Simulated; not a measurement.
# PY, r2SCAN: a self-consistent calculation at fixed positions

Program: an electronic-structure code (development build), plane waves with its own PAW datasets. The cell is a known structure type with other elements put in, at an estimated volume, with no exact symmetry. It was generated, and needn't be a real material.

## Input

Lengths are in Å, energies in eV and positions fractional. Keys for the starting density, mixing and convergence are left out.

```yaml
crystal:
  lattice:
    - [-0.0061801, 2.84744775, 2.86069568]
    - [2.84460806, -0.00078398, 2.85529956]
    - [2.8498795, 2.84732307, -0.00605542]
  atoms:
    - { symbol: P, position: [0.939069, 0.021399, 0.91146] }
    - { symbol: "Y", position: [0.492394, 0.443054, 0.526688] }
kpoints:
  mp_grid: { grid: [6, 6, 6], shift: [0.0, 0.0, 0.0] }
magnetization:
  spin_polarized: false
scf:
  occupations: { method: fermi_dirac }
  lower_state_search: "off"
hamiltonian:
  pseudopotentials: { kind: paw }
  xc: r2scan
basis:
  ecutwfc: 500
```

## Result

- Free energy: -4621.8610 eV per cell, -2310.9305 eV per atom (its zero depends on the PAW datasets)
- Energy extrapolated to zero smearing: -4621.8606 eV per cell
- Valence electrons: 16
- k-points at the start of the run: 112
- Spin: not polarised

Electrons near each atom are the smooth valence density's integral over a sphere (radii in Å: P 1.39, Y 1.40). The spheres may overlap, only waves up to 11 Å⁻¹ are summed, and the values aren't ionic charges.

| Atom | Electrons |
|---|---|
| P 1 | 4.77 |
| Y 2 | 8.96 |

Long-wave Fourier components of the smooth valence density, as its integral over the cell times exp(-iG·r), in electrons:

| h k l | d, Å | Re | Im |
|---|---|---|---|
| 1 0 0 | 3.299 | -3.68 | 0.59 |
| 0 0 1 | 3.299 | -3.80 | 2.22 |
| 0 1 0 | 3.291 | -3.17 | -2.36 |
| 1 1 1 | 3.289 | -4.07 | 0.30 |
| 1 1 0 | 2.861 | 6.22 | 2.37 |
| 0 1 1 | 2.850 | 6.39 | 1.64 |
| 1 0 1 | 2.848 | 5.74 | 0.80 |
| 1 0 -1 | 2.023 | 3.18 | 0.57 |
| 0 1 -1 | 2.019 | 2.71 | 1.23 |
| 2 1 1 | 2.018 | 2.83 | 1.09 |
| 1 2 1 | 2.015 | 2.65 | 1.83 |
| 1 -1 0 | 2.015 | 2.95 | -0.70 |
| 1 1 2 | 2.014 | 2.90 | 0.50 |
| 1 1 -1 | 1.726 | -1.79 | -1.13 |

This state isn't known to be the ground state.
